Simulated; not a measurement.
# NiNC2Se2, PBE: a self-consistent calculation at fixed positions

Program: an electronic-structure code (development build), plane waves with its own PAW datasets. The cell is a crystal's, with a point defect. It was generated, and needn't be a real material.

## Input

Lengths are in Å, energies in eV and positions fractional. Keys for the starting density, mixing and convergence are left out.

```yaml
crystal:
  lattice:
    - [0.059375, 3.562539, 0.036551]
    - [5.226136, -1.695076, -0.085139]
    - [1.929649, -0.02894, -6.178539]
  atoms:
    - { symbol: Ni, position: [0.989716, 0.998305, 0.998883], spin: 2.0 }
    - { symbol: "N", position: [0.869747, 0.73823, 0.830017] }
    - { symbol: C, position: [0.764945, 0.531543, 0.78596] }
    - { symbol: C, position: [0.231092, 0.470256, 0.208772] }
    - { symbol: Se, position: [0.623395, 0.247684, 0.743964] }
    - { symbol: Se, position: [0.397957, 0.761859, 0.252795] }
kpoints:
  mp_grid: { grid: [5, 4, 3], shift: [0.5, 0.0, 0.0] }
magnetization:
  spin_polarized: true
scf:
  occupations: { method: gaussian, width: 0.0614 }
hamiltonian:
  pseudopotentials: { kind: paw }
  xc: pbe
basis:
  ecutwfc: 420
```

## Result

- Free energy: -17656.6585 eV per cell, -2942.7764 eV per atom (its zero depends on the PAW datasets)
- Energy extrapolated to zero smearing: -17656.6552 eV per cell
- Valence electrons: 63
- k-points at the start of the run: 31
- Spin: collinear
- Total spin moment of the cell: about 1.0 μB

Electrons near each atom are the smooth valence density's integral over a sphere (radii in Å: Ni 1.38, N 1.02, C 1.06, Se 1.40). The spheres may overlap, only waves up to 11 Å⁻¹ are summed, and the values aren't ionic charges. The spin moments are the program's own, from other spheres that don't overlap.

| Atom | Electrons | Spin moment, μB |
|---|---|---|
| Ni 1 | 17.56 | 0.84 |
| N 2 | 5.25 | 0.06 |
| C 3 | 4.97 | 0.00 |
| C 4 | 3.65 | -0.05 |
| Se 5 | 15.71 | 0.02 |
| Se 6 | 15.57 | 0.01 |

Long-wave Fourier components of the smooth valence density, as its integral over the cell times exp(-iG·r), in electrons:

| h k l | d, Å | Re | Im |
|---|---|---|---|
| 0 0 1 | 6.152 | 19.7 | 4.11 |
| 0 1 0 | 4.994 | 10.6 | 4.35 |
| 0 1 1 | 4.648 | 35.7 | 1.61 |
| 0 1 -1 | 3.396 | -6.10 | 2.96 |
| 1 0 0 | 3.394 | -0.28 | 4.79 |
| 1 -1 0 | 3.315 | 1.34 | -1.27 |
| 1 0 1 | 3.087 | -5.65 | 4.89 |
| 0 1 2 | 3.081 | 12.5 | -1.49 |
| 1 -1 -1 | 3.079 | -7.44 | -1.85 |
| 0 0 2 | 3.076 | -14.2 | 2.50 |
| 1 0 -1 | 2.870 | 34.7 | -1.12 |
| 1 -1 1 | 2.780 | 35.6 | 1.30 |
| 0 2 1 | 2.614 | 16.2 | -2.45 |
| 0 2 0 | 2.497 | -6.30 | 0.99 |

This state isn't known to be the ground state.
